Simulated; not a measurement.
# Sr2Ag2As2, PBE: a self-consistent calculation at fixed positions

Program: an electronic-structure code (development build), plane waves with its own PAW datasets. The cell is strained, with displaced atoms. It was generated, and needn't be a real material.

## Input

Lengths are in Å, energies in eV and positions fractional. Keys for the starting density, mixing and convergence are left out.

```yaml
crystal:
  lattice:
    - [4.584172, -0.017637, -0.013083]
    - [-2.30736, 3.971139, -0.050073]
    - [-0.02395, -0.119673, 8.384579]
  atoms:
    - { symbol: Sr, position: [0.994584, 0.02322, 0.008069] }
    - { symbol: Sr, position: [0.000285, 0.976607, 0.509141] }
    - { symbol: Ag, position: [0.368341, 0.675618, 0.763571] }
    - { symbol: Ag, position: [0.625998, 0.326363, 0.227723] }
    - { symbol: As, position: [0.316816, 0.649202, 0.233113] }
    - { symbol: As, position: [0.656502, 0.338473, 0.751605] }
kpoints:
  mp_grid: { grid: [5, 5, 2], shift: [0.0, 0.5, 0.5] }
magnetization:
  spin_polarized: false
scf:
  occupations: { method: gaussian, width: 0.1255 }
  lower_state_search: "off"
hamiltonian:
  pseudopotentials: { kind: paw }
  xc: pbe
basis:
  ecutwfc: 420
```

## Result

- Free energy: -31986.3212 eV per cell, -5331.0535 eV per atom (its zero depends on the PAW datasets)
- Energy extrapolated to zero smearing: -31986.3212 eV per cell
- Valence electrons: 88
- k-points at the start of the run: 25
- Spin: not polarised

Electrons near each atom are the smooth valence density's integral over a sphere (radii in Å: Sr 1.40, Ag 1.40, As 1.40). The spheres may overlap, only waves up to 11 Å⁻¹ are summed, and the values aren't ionic charges.

| Atom | Electrons |
|---|---|
| Sr 1 | 8.05 |
| Sr 2 | 7.98 |
| Ag 3 | 18.15 |
| Ag 4 | 18.15 |
| As 5 | 14.10 |
| As 6 | 14.11 |

Long-wave Fourier components of the smooth valence density, as the integral over the cell of the density times exp(-iG·r), in electrons:

| h k l | d, Å | Re | Im |
|---|---|---|---|
| 0 0 1 | 8.382 | 5.71 | 0.25 |
| 0 0 2 | 4.191 | -40.9 | -5.32 |
| 1 -1 0 | 3.981 | -8.59 | -0.54 |
| 0 1 0 | 3.961 | -14.8 | -0.43 |
| 1 0 0 | 3.954 | -19.8 | -1.13 |
| 0 1 -1 | 3.622 | 4.34 | -2.29 |
| 1 -1 1 | 3.609 | -8.12 | 2.28 |
| 1 0 -1 | 3.603 | -3.45 | 1.06 |
| 1 -1 -1 | 3.583 | 4.77 | 1.76 |
| 1 0 1 | 3.550 | -1.97 | -1.61 |
| 0 1 1 | 3.542 | -8.65 | -0.59 |
| 0 1 -2 | 2.921 | 33.8 | -0.55 |
| 1 0 -2 | 2.904 | 32.8 | 0.49 |
| 1 -1 2 | 2.900 | 22.2 | 0.93 |

This state isn't known to be the ground state.
